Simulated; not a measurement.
# F3Mo, r2SCAN with spin-orbit coupling: a self-consistent calculation at fixed positions

Program: an electronic-structure code (development build), plane waves with its own PAW datasets. The cell matches entry 2311072 of the Crystallography Open Database, at 0.971 times its volume per atom.

## Input

Lengths are in Å, energies in eV and positions fractional. Keys for the starting density, mixing and convergence are left out.

```yaml
crystal:
  lattice:
    - [3.860227, 0.0, 0.0]
    - [0.0, 3.860227, 0.0]
    - [0.0, 0.0, 3.860227]
  atoms:
    - { symbol: F, position: [0.5, 0.0, 0.0] }
    - { symbol: F, position: [0.0, 0.5, 0.0] }
    - { symbol: F, position: [0.0, 0.0, 0.5] }
    - { symbol: Mo, position: [0.0, 0.0, 0.0], spin: 2, spin_axis: [0.30891, -0.5912, -0.74502] }
kpoints:
  mp_grid: { grid: [5, 5, 5], shift: [0.0, 0.0, 0.0] }
magnetization:
  noncollinear: true
  spin_orbit: true
scf:
  occupations: { method: gaussian, width: 0.0831 }
hamiltonian:
  pseudopotentials: { kind: paw_fr }
  xc: r2scan
basis:
  ecutwfc: 500
```

## Result

- Free energy: -7391.5437 eV per cell, -1847.8859 eV per atom (its zero depends on the PAW datasets)
- Energy extrapolated to zero smearing: -7391.5437 eV per cell
- Valence electrons: 35
- k-points at the start of the run: 63
- Spin: spinor wavefunctions
- Total spin moment of the cell: about (0.9, -1.8, -2.2) μB

Electrons near each atom are the smooth valence density's integral over a sphere (radii in Å: F 0.96, Mo 1.40). The spheres may overlap, only waves up to 11 Å⁻¹ are summed, and the values aren't ionic charges. The spin moments are the program's own, under a smooth weight round each atom that overlaps its neighbours', so an atom can show some of a neighbour's spin and they needn't add up to the total.

| Atom | Electrons | Spin moment (x, y, z), μB |
|---|---|---|
| F 1 | 6.88 | 0.14, -0.27, -0.34 |
| F 2 | 6.88 | 0.14, -0.27, -0.34 |
| F 3 | 6.88 | 0.14, -0.27, -0.34 |
| Mo 4 | 13.55 | 0.64, -1.22, -1.54 |

Long-wave Fourier components of the smooth valence density, as the integral over the cell of the density times exp(-iG·r), in electrons:

| h k l | d, Å | Re | Im |
|---|---|---|---|
| 0 0 1 | 3.860 | 15.5 | 0.00 |
| 0 1 0 | 3.860 | 15.5 | 0.00 |
| 1 0 0 | 3.860 | 15.5 | 0.00 |
| 0 1 1 | 2.730 | 1.75 | 0.00 |
| 0 1 -1 | 2.730 | 1.75 | 0.00 |
| 1 0 1 | 2.730 | 1.75 | 0.00 |
| 1 0 -1 | 2.730 | 1.75 | 0.00 |
| 1 1 0 | 2.730 | 1.75 | 0.00 |
| 1 -1 0 | 2.730 | 1.75 | 0.00 |
| 1 1 1 | 2.229 | -8.01 | 0.00 |
| 1 1 -1 | 2.229 | -8.01 | 0.00 |
| 1 -1 1 | 2.229 | -8.01 | 0.00 |
| 1 -1 -1 | 2.229 | -8.01 | 0.00 |
| 0 0 2 | 1.930 | 15.8 | 0.00 |

This state isn't known to be the ground state.
